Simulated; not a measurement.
# CsTa3O10Ca2, r2SCAN: a self-consistent calculation at fixed positions

Program: an electronic-structure code (development build), plane waves with its own PAW datasets. The cell is strained, with displaced atoms. It was generated, and needn't be a real material.

## Input

Lengths are in Å, energies in eV and positions fractional. Keys for the starting density, mixing and convergence are left out.

```yaml
crystal:
  lattice:
    - [3.8496975, -0.02211423, -0.01789875]
    - [-0.02211423, 3.78624409, -0.01493113]
    - [-0.07062365, -0.05891422, 15.54390579]
  atoms:
    - { symbol: Cs, position: [0.49292614, 0.50959871, 0.49830441] }
    - { symbol: Ta, position: [0.99488463, 0.9948156, 0.0002106] }
    - { symbol: Ta, position: [0.99447211, 0.00627574, 0.28040723] }
    - { symbol: Ta, position: [0.99810679, 0.99384338, 0.72207641] }
    - { symbol: O, position: [0.0078279, 0.50148119, 0.2571796] }
    - { symbol: O, position: [0.4997191, 0.99537162, 0.25389733] }
    - { symbol: O, position: [0.99940065, 0.50101587, 0.7464665] }
    - { symbol: O, position: [0.50335945, 0.00463123, 0.74467517] }
    - { symbol: O, position: [0.99675966, 0.99799768, 0.12605279] }
    - { symbol: O, position: [0.00305896, 0.99875906, 0.87307316] }
    - { symbol: O, position: [0.0054356, 0.98198569, 0.39203161] }
    - { symbol: O, position: [0.00199212, 0.00101095, 0.60976279] }
    - { symbol: Ca, position: [0.51192724, 0.49681931, 0.1452553] }
    - { symbol: Ca, position: [0.49408374, 0.49385651, 0.8533581] }
    - { symbol: O, position: [0.00332553, 0.48995079, 0.99866553] }
    - { symbol: O, position: [0.50474803, 0.00326814, 0.99820196] }
kpoints:
  mp_grid: { grid: [5, 5, 2], shift: [0.5, 0.5, 0.5] }
magnetization:
  spin_polarized: false
scf:
  occupations: { method: fermi_dirac }
  lower_state_search: "off"
hamiltonian:
  pseudopotentials: { kind: paw }
  xc: r2scan
basis:
  ecutwfc: 500
```

## Result

- Free energy: -44871.7648 eV per cell, -2804.4853 eV per atom (its zero depends on the PAW datasets)
- Energy extrapolated to zero smearing: -44871.7648 eV per cell
- Valence electrons: 128
- k-points at the start of the run: 25
- Spin: not polarised

Electrons near each atom are the smooth valence density's integral over a sphere (radii in Å: Cs 1.40, Ta 1.40, O 0.95, Ca 1.40). The spheres may overlap, only waves up to 11 Å⁻¹ are summed, and the values aren't ionic charges.

| Atom | Electrons |
|---|---|
| Cs 1 | 6.69 |
| Ta 2 | 12.44 |
| Ta 3 | 12.44 |
| Ta 4 | 12.45 |
| O 5 | 5.90 |
| O 6 | 5.87 |
| O 7 | 5.91 |
| O 8 | 5.88 |
| O 9 | 5.77 |
| O 10 | 5.77 |
| O 11 | 5.82 |
| O 12 | 5.80 |
| Ca 13 | 8.35 |
| Ca 14 | 8.36 |
| O 15 | 5.94 |
| O 16 | 5.90 |

Long-wave Fourier components of the smooth valence density, as its integral over the cell times exp(-iG·r), in electrons:

| h k l | d, Å | Re | Im |
|---|---|---|---|
| 0 0 1 | 15.543 | 21.4 | 0.19 |
| 0 0 2 | 7.771 | -16.5 | 0.78 |
| 0 0 3 | 5.181 | 9.87 | -0.49 |
| 0 0 4 | 3.886 | 24.1 | -0.21 |
| 1 0 0 | 3.849 | 27.3 | 0.38 |
| 0 1 0 | 3.786 | 27.0 | 0.43 |
| 1 0 -1 | 3.745 | 0.14 | 0.70 |
| 1 0 1 | 3.728 | 1.03 | 0.86 |
| 0 1 -1 | 3.685 | 0.43 | -1.13 |
| 0 1 1 | 3.672 | 0.84 | -0.88 |
| 1 0 -2 | 3.462 | -6.11 | -0.57 |
| 1 0 2 | 3.437 | -4.15 | 0.20 |
| 0 1 -2 | 3.414 | -4.79 | 0.39 |
| 0 1 2 | 3.393 | -5.27 | -0.03 |

This state isn't known to be the ground state.
